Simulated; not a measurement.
# Cu4BaAs2, LDA with spin-orbit coupling: a self-consistent calculation at fixed positions

Program: an electronic-structure code (development build), plane waves with its own PAW datasets. The cell is strained, with displaced atoms. It was generated, and needn't be a real material.

## Input

Lengths are in Å, energies in eV and positions fractional. Keys for the starting density, mixing and convergence are left out.

```yaml
crystal:
  lattice:
    - [2.170464, 3.861036, 0.009587]
    - [-2.046883, 3.789686, 0.098711]
    - [-0.212924, -2.429761, 8.240066]
  atoms:
    - { symbol: Cu, position: [0.074217, 0.135114, 0.414823] }
    - { symbol: Cu, position: [0.815564, 0.886396, 0.570638] }
    - { symbol: Cu, position: [0.485986, 0.35816, 0.310377] }
    - { symbol: Cu, position: [0.527515, 0.534173, 0.657105] }
    - { symbol: Ba, position: [0.053911, 0.93512, 0.024635] }
    - { symbol: As, position: [0.213435, 0.297895, 0.720701] }
    - { symbol: As, position: [0.813583, 0.750047, 0.296527] }
kpoints:
  mp_grid: { grid: [5, 5, 2], shift: [0.5, 0.5, 0.0] }
magnetization:
  noncollinear: true
  spin_orbit: true
scf:
  occupations: { method: fermi_dirac }
hamiltonian:
  pseudopotentials: { kind: paw_fr }
  xc: lda
basis:
  ecutwfc: 420
```

## Result

- Free energy: -41557.2330 eV per cell, -5936.7476 eV per atom (its zero depends on the PAW datasets)
- Energy extrapolated to zero smearing: -41557.2151 eV per cell
- Valence electrons: 116
- k-points at the start of the run: 26
- Spin: spinor wavefunctions, with every site's spin moment under 0.01 μB

Electrons near each atom are the smooth valence density's integral over a sphere (radii in Å: Cu 1.40, Ba 1.40, As 1.40). The spheres may overlap, only waves up to 11 Å⁻¹ are summed, and the values aren't ionic charges.

| Atom | Electrons |
|---|---|
| Cu 1 | 18.70 |
| Cu 2 | 18.67 |
| Cu 3 | 18.80 |
| Cu 4 | 18.60 |
| Ba 5 | 7.38 |
| As 6 | 14.14 |
| As 7 | 14.42 |

Long-wave Fourier components of the smooth valence density, as its integral over the cell times exp(-iG·r), in electrons:

| h k l | d, Å | Re | Im |
|---|---|---|---|
| 0 0 1 | 8.268 | -47.3 | -4.13 |
| 0 0 2 | 4.134 | -16.3 | -1.50 |
| 1 1 -1 | 3.761 | -7.15 | -1.27 |
| 1 0 0 | 3.689 | 0.60 | 6.53 |
| 1 1 0 | 3.684 | 5.65 | 12.5 |
| 0 1 0 | 3.626 | -2.04 | -8.06 |
| 1 0 -1 | 3.607 | -8.05 | -5.24 |
| 0 1 -1 | 3.444 | 0.15 | 11.5 |
| 1 1 -2 | 3.212 | 0.82 | -5.63 |
| 0 1 1 | 3.210 | -6.41 | -3.61 |
| 1 0 1 | 3.172 | 5.07 | -14.5 |
| 1 1 1 | 3.072 | 4.03 | -4.48 |
| 1 0 -2 | 3.022 | 13.5 | -4.95 |
| 0 1 -2 | 2.865 | 9.97 | 2.62 |

This state isn't known to be the ground state.
